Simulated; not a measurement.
# Pb2SrAl2KTaO3, a composed functional: a self-consistent calculation at fixed positions

Program: an electronic-structure code (development build), plane waves with its own PAW datasets. The cell is a stack of two films. It was generated, and needn't be a real material.

## Input

Lengths are in Å, energies in eV and positions fractional. Keys for the starting density, mixing and convergence are left out.

```yaml
crystal:
  lattice:
    - [4.271998, 0.014206, 0.067644]
    - [-0.014206, -4.141045, 0.041245]
    - [0.167681, -0.102241, 10.500373]
  atoms:
    - { symbol: Pb, position: [0.561815, 0.876579, 0.368454] }
    - { symbol: Pb, position: [0.563068, 0.86914, 0.076754] }
    - { symbol: Sr, position: [0.067261, 0.372283, 0.224515] }
    - { symbol: Al, position: [0.559198, 0.372463, 0.5161] }
    - { symbol: Al, position: [0.07144, 0.876422, 0.520643] }
    - { symbol: K, position: [0.470977, 0.837142, 0.714589] }
    - { symbol: Ta, position: [0.964265, 0.334729, 0.889425] }
    - { symbol: O, position: [0.971175, 0.835766, 0.887133] }
    - { symbol: O, position: [0.472012, 0.334587, 0.882722] }
    - { symbol: O, position: [0.972255, 0.340611, 0.712634] }
kpoints:
  mp_grid: { grid: [4, 4, 2], shift: [0.5, 0.0, 0.0] }
magnetization:
  spin_polarized: false
scf:
  occupations: { method: fermi_dirac }
  lower_state_search: "off"
hamiltonian:
  pseudopotentials: { kind: paw }
  xc: { exchange: r2scan, correlation: pbesol }
basis:
  ecutwfc: 500
```

## Result

- Free energy: -41729.6544 eV per cell, -4172.9654 eV per atom (its zero depends on the PAW datasets)
- Energy extrapolated to zero smearing: -41729.5842 eV per cell
- Valence electrons: 84
- k-points at the start of the run: 16
- Spin: not polarised

Electrons near each atom are the smooth valence density's integral over a sphere (radii in Å: Pb 1.40, Sr 1.40, Al 1.40, K 1.40, Ta 1.40, O 0.95). The spheres may overlap, only waves up to 11 Å⁻¹ are summed, and the values aren't ionic charges.

| Atom | Electrons |
|---|---|
| Pb 1 | 12.47 |
| Pb 2 | 12.07 |
| Sr 3 | 8.13 |
| Al 4 | 2.10 |
| Al 5 | 2.05 |
| K 6 | 8.01 |
| Ta 7 | 11.42 |
| O 8 | 5.76 |
| O 9 | 5.71 |
| O 10 | 5.70 |

Long-wave Fourier components of the smooth valence density, as its integral over the cell times exp(-iG·r), in electrons:

| h k l | d, Å | Re | Im |
|---|---|---|---|
| 0 0 1 | 10.495 | 13.9 | 5.25 |
| 0 0 2 | 5.247 | -6.45 | 13.9 |
| 1 0 0 | 4.270 | -5.33 | 6.64 |
| 0 1 0 | 4.140 | 5.53 | 3.13 |
| 1 0 1 | 4.000 | 6.70 | 11.3 |
| 1 0 -1 | 3.912 | 4.46 | -7.10 |
| 0 1 1 | 3.878 | 4.76 | -10.6 |
| 0 1 -1 | 3.826 | -10.1 | 1.54 |
| 0 0 3 | 3.498 | 1.19 | -2.38 |
| 1 0 2 | 3.365 | -8.99 | 8.09 |
| 0 1 2 | 3.282 | 9.51 | 3.71 |
| 1 0 -2 | 3.262 | -3.16 | -0.06 |
| 0 1 -2 | 3.220 | 1.04 | 5.98 |
| 1 -1 0 | 2.983 | -11.6 | 22.1 |

This state isn't known to be the ground state.
